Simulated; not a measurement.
# Sb3Y3, a composed functional: a self-consistent calculation at fixed positions

Program: an electronic-structure code (development build), plane waves with its own PAW datasets. The cell is a slab in vacuum. It was generated, and needn't be a real material.

## Input

Lengths are in Å, energies in eV and positions fractional. Keys for the starting density, mixing and convergence are left out.

```yaml
crystal:
  lattice:
    - [4.536239, 0.0, 0.0]
    - [0.047412, -6.394606, 0.0]
    - [0.0, 0.0, 14.707634]
  atoms:
    - { symbol: Sb, position: [0.743903, 0.252766, 0.073811] }
    - { symbol: Sb, position: [0.258578, 0.744306, 0.231259] }
    - { symbol: Sb, position: [0.758624, 0.235698, 0.384055] }
    - { symbol: "Y", position: [0.72126, 0.739021, 0.083259] }
    - { symbol: "Y", position: [0.229497, 0.272425, 0.230482] }
    - { symbol: "Y", position: [0.760537, 0.74332, 0.376602] }
kpoints:
  mp_grid: { grid: [4, 3, 1], shift: [0.0, 0.0, 0.0] }
magnetization:
  spin_polarized: false
scf:
  occupations: { method: fermi_dirac }
  lower_state_search: "off"
hamiltonian:
  pseudopotentials: { kind: paw }
  xc: { exchange: slater, correlation: vwn5 }
basis:
  ecutwfc: 420
```

## Result

- Free energy: -30248.9617 eV per cell, -5041.4936 eV per atom (its zero depends on the PAW datasets)
- Energy extrapolated to zero smearing: -30248.9046 eV per cell
- Valence electrons: 78
- k-points at the start of the run: 7
- Spin: not polarised

Electrons near each atom are the smooth valence density's integral over a sphere (radii in Å: Sb 1.40, Y 1.40). The spheres may overlap, only waves up to 11 Å⁻¹ are summed, and the values aren't ionic charges.

| Atom | Electrons |
|---|---|
| Sb 1 | 13.12 |
| Sb 2 | 13.28 |
| Sb 3 | 13.13 |
| Y 4 | 8.72 |
| Y 5 | 8.76 |
| Y 6 | 8.73 |

Long-wave Fourier components of the smooth valence density, as its integral over the cell times exp(-iG·r), in electrons:

| h k l | d, Å | Re | Im |
|---|---|---|---|
| 0 0 1 | 14.708 | 6.79 | -54.0 |
| 0 0 2 | 7.354 | -7.92 | -1.60 |
| 0 1 0 | 6.395 | -1.76 | -4.85 |
| 0 1 1 | 5.864 | -1.25 | 1.37 |
| 0 1 -1 | 5.864 | -1.86 | -1.73 |
| 0 0 3 | 4.902 | 7.51 | -16.6 |
| 0 1 2 | 4.825 | 3.50 | -7.47 |
| 0 1 -2 | 4.825 | -1.07 | -11.0 |
| 1 0 0 | 4.536 | -0.31 | 19.0 |
| 1 0 1 | 4.335 | 0.66 | 0.29 |
| 1 0 -1 | 4.335 | -5.18 | 0.71 |
| 0 1 3 | 3.891 | -10.9 | -6.03 |
| 0 1 -3 | 3.891 | 12.5 | -3.67 |
| 1 0 2 | 3.861 | -8.10 | 30.0 |

This state isn't known to be the ground state.
